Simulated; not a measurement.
# F6NaRb2Bi, a composed functional: a self-consistent calculation at fixed positions

Program: an electronic-structure code (development build), plane waves with its own PAW datasets. The cell is a known structure type with other elements put in, then strained and with its atoms displaced. It was generated, and needn't be a real material.

## Input

Lengths are in Å, energies in eV and positions fractional. Keys for the starting density, mixing and convergence are left out.

```yaml
crystal:
  lattice:
    - [0.037654, 4.45716, 4.647193]
    - [4.245972, 0.234398, 4.450449]
    - [4.477134, 4.491578, 0.003236]
  atoms:
    - { symbol: F, position: [0.762871, 0.217998, 0.244866] }
    - { symbol: F, position: [0.220211, 0.776722, 0.262463] }
    - { symbol: F, position: [0.238304, 0.777376, 0.756888] }
    - { symbol: F, position: [0.753398, 0.241716, 0.765167] }
    - { symbol: F, position: [0.221534, 0.218736, 0.810283] }
    - { symbol: F, position: [0.751086, 0.7772, 0.243772] }
    - { symbol: Na, position: [0.490112, 0.496892, 0.492405] }
    - { symbol: Rb, position: [0.243753, 0.234957, 0.265661] }
    - { symbol: Rb, position: [0.76285, 0.775582, 0.727249] }
    - { symbol: Bi, position: [0.998561, 0.988966, 0.99815] }
kpoints:
  mp_grid: { grid: [2, 2, 2], shift: [0, 0, 0] }
magnetization:
  spin_polarized: false
scf:
  occupations: { method: fermi_dirac, width: 0.017 }
hamiltonian:
  pseudopotentials: { kind: paw }
  xc: { exchange: pbe, correlation: pbe, exx: { coeff: 0.058 } }
basis:
  ecutwfc: 420
```

## Result

The hybrid ran on the mesh above. Its free energy and density were then corrected to a 4×4×4 mesh, by adding the change that a PBE run showed between the two meshes.

- Free energy: -25276.4811 eV per cell, -2527.6481 eV per atom (its zero depends on the PAW datasets)
- Valence electrons: 84
- k-points at the start of the run: 8
- Spin: not polarised

Electrons near each atom are the smooth valence density's integral over a sphere (radii in Å: F 0.96, Na 1.40, Rb 1.40, Bi 1.40). The spheres may overlap, only waves up to 11 Å⁻¹ are summed, and the values aren't ionic charges.

| Atom | Electrons |
|---|---|
| F 1 | 6.77 |
| F 2 | 6.75 |
| F 3 | 6.79 |
| F 4 | 6.75 |
| F 5 | 6.75 |
| F 6 | 6.75 |
| Na 7 | 8.39 |
| Rb 8 | 7.46 |
| Rb 9 | 7.46 |
| Bi 10 | 13.28 |

Long-wave Fourier components of the smooth valence density, as its integral over the cell times exp(-iG·r), in electrons:

| h k l | d, Å | Re | Im |
|---|---|---|---|
| 1 1 1 | 5.201 | 5.64 | -0.02 |
| 0 0 1 | 5.197 | 5.37 | -0.81 |
| 1 0 0 | 5.130 | 8.00 | -0.16 |
| 0 1 0 | 4.839 | 11.2 | 0.58 |
| 1 1 0 | 4.540 | 19.7 | 1.36 |
| 1 0 1 | 4.347 | 18.8 | -0.12 |
| 0 1 1 | 4.333 | 18.8 | -2.47 |
| 2 1 1 | 3.216 | 12.8 | 1.28 |
| 1 0 -1 | 3.209 | 13.4 | -1.17 |
| 1 1 2 | 3.171 | 12.4 | 0.96 |
| 0 1 -1 | 3.069 | 12.9 | -2.17 |
| 1 2 1 | 3.066 | 12.6 | 0.84 |
| 1 -1 0 | 2.976 | 12.3 | -0.61 |
| 2 1 0 | 2.770 | -4.05 | -0.74 |

This state isn't known to be the ground state.
